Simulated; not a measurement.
# N2SbTh2, RPBE: a self-consistent calculation at fixed positions

Program: an electronic-structure code (development build), plane waves with its own PAW datasets. The cell is disordered. It was generated, and needn't be a real material.

## Input

Lengths are in Å, energies in eV and positions fractional. Keys for the starting density, mixing and convergence are left out.

```yaml
crystal:
  lattice:
    - [4.780578, 0.090528, -0.131524]
    - [-0.477617, 5.306628, -0.021034]
    - [0.532971, -0.364861, 4.934167]
  atoms:
    - { symbol: "N", position: [0.475712, 0.632189, 0.936166] }
    - { symbol: "N", position: [0.349678, 0.361432, 0.559102] }
    - { symbol: Sb, position: [0.425617, 0.968633, 0.318045] }
    - { symbol: Th, position: [0.980075, 0.148907, 0.947758] }
    - { symbol: Th, position: [0.874496, 0.613562, 0.489485] }
kpoints:
  mp_grid: { grid: [4, 4, 4], shift: [0.0, 0.0, 0.0] }
magnetization:
  spin_polarized: false
scf:
  occupations: { method: cold, width: 0.1099 }
  lower_state_search: "off"
hamiltonian:
  pseudopotentials: { kind: paw }
  xc: rpbe
basis:
  ecutwfc: 420
```

## Result

- Free energy: -33765.1624 eV per cell, -6753.0325 eV per atom (its zero depends on the PAW datasets)
- Energy extrapolated to zero smearing: -33765.1597 eV per cell
- Valence electrons: 49
- k-points at the start of the run: 36
- Spin: not polarised

Electrons near each atom are the smooth valence density's integral over a sphere (radii in Å: N 1.02, Sb 1.40, Th 1.40). The spheres may overlap, only waves up to 11 Å⁻¹ are summed, and the values aren't ionic charges.

| Atom | Electrons |
|---|---|
| N 1 | 4.34 |
| N 2 | 4.51 |
| Sb 3 | 13.17 |
| Th 4 | 8.47 |
| Th 5 | 8.48 |

Long-wave Fourier components of the smooth valence density, as its integral over the cell times exp(-iG·r), in electrons:

| h k l | d, Å | Re | Im |
|---|---|---|---|
| 0 1 0 | 5.297 | 4.88 | 1.18 |
| 0 0 1 | 4.944 | -5.47 | -5.75 |
| 1 0 0 | 4.759 | -5.11 | -3.48 |
| 0 1 -1 | 3.771 | -0.43 | 6.72 |
| 1 -1 0 | 3.659 | -1.52 | 0.13 |
| 1 0 1 | 3.561 | 0.79 | 8.54 |
| 0 1 1 | 3.476 | 5.40 | -12.1 |
| 1 1 0 | 3.432 | -7.20 | -8.60 |
| 1 0 -1 | 3.311 | 5.81 | -5.45 |
| 1 -1 1 | 3.113 | -0.54 | 21.5 |
| 1 1 -1 | 2.820 | 15.4 | -12.1 |
| 1 1 1 | 2.819 | 6.86 | 2.95 |
| 1 -1 -1 | 2.795 | 7.92 | -0.88 |
| 0 2 0 | 2.649 | 6.22 | -2.29 |

This state isn't known to be the ground state.
